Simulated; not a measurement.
# Cu6S4Sr2, PBE: a self-consistent calculation at fixed positions

Program: an electronic-structure code (development build), plane waves with its own PAW datasets. The cell is a known structure type with other elements put in, then strained and with its atoms displaced. It was generated, and needn't be a real material.

## Input

Lengths are in Å, energies in eV and positions fractional. Keys for the starting density, mixing and convergence are left out.

```yaml
crystal:
  lattice:
    - [-0.059866, 3.86181, -0.071432]
    - [7.196747, -2.042967, 0.043559]
    - [3.15756, 0.086331, -7.71754]
  atoms:
    - { symbol: Cu, position: [0.07487, 0.121865, 0.596307] }
    - { symbol: Cu, position: [0.940038, 0.881322, 0.39399] }
    - { symbol: S, position: [0.199163, 0.388626, 0.307531] }
    - { symbol: S, position: [0.814166, 0.617477, 0.677242] }
    - { symbol: Cu, position: [0.685302, 0.370239, 0.579854] }
    - { symbol: Cu, position: [0.332203, 0.616668, 0.438755] }
    - { symbol: Sr, position: [0.126828, 0.257521, 0.959868] }
    - { symbol: Sr, position: [0.869534, 0.748503, 0.048347] }
    - { symbol: Cu, position: [0.577088, 0.192959, 0.370824] }
    - { symbol: Cu, position: [0.401594, 0.803729, 0.646231] }
    - { symbol: S, position: [0.507688, 0.04837, 0.763318] }
    - { symbol: S, position: [0.46925, 0.952199, 0.245664] }
kpoints:
  mp_grid: { grid: [5, 3, 3], shift: [0.0, 0.0, 0.0] }
magnetization:
  spin_polarized: false
scf:
  occupations: { method: fermi_dirac }
  lower_state_search: "off"
hamiltonian:
  pseudopotentials: { kind: paw }
  xc: pbe
basis:
  ecutwfc: 420
```

## Result

- Free energy: -50452.9881 eV per cell, -4204.4157 eV per atom (its zero depends on the PAW datasets)
- Energy extrapolated to zero smearing: -50452.9169 eV per cell
- Valence electrons: 158
- k-points at the start of the run: 23
- Spin: not polarised

Electrons near each atom are the smooth valence density's integral over a sphere (radii in Å: Cu 1.40, S 1.32, Sr 1.40). The spheres may overlap, only waves up to 11 Å⁻¹ are summed, and the values aren't ionic charges.

| Atom | Electrons |
|---|---|
| Cu 1 | 18.77 |
| Cu 2 | 18.85 |
| S 3 | 5.43 |
| S 4 | 5.49 |
| Cu 5 | 18.90 |
| Cu 6 | 18.75 |
| Sr 7 | 8.03 |
| Sr 8 | 8.04 |
| Cu 9 | 18.77 |
| Cu 10 | 18.74 |
| S 11 | 5.56 |
| S 12 | 5.57 |

Long-wave Fourier components of the smooth valence density, as its integral over the cell times exp(-iG·r), in electrons:

| h k l | d, Å | Re | Im |
|---|---|---|---|
| 0 0 1 | 7.717 | -72.5 | 1.64 |
| 0 1 0 | 6.632 | 14.2 | -1.05 |
| 0 1 1 | 6.357 | -1.58 | 0.38 |
| 0 1 -1 | 4.291 | -3.63 | 2.96 |
| 0 1 2 | 4.071 | -11.4 | -0.47 |
| 0 0 2 | 3.859 | 22.2 | -1.83 |
| 1 -1 0 | 3.748 | -0.97 | -1.89 |
| 1 0 0 | 3.663 | -8.80 | -2.94 |
| 0 2 1 | 3.577 | 2.48 | 0.43 |
| 1 0 1 | 3.503 | 16.5 | 0.36 |
| 1 -1 -1 | 3.471 | 9.87 | 5.51 |
| 0 2 0 | 3.316 | -25.1 | -0.14 |
| 1 -1 1 | 3.280 | 2.55 | -2.83 |
| 0 2 2 | 3.179 | 0.69 | -3.16 |

This state isn't known to be the ground state.
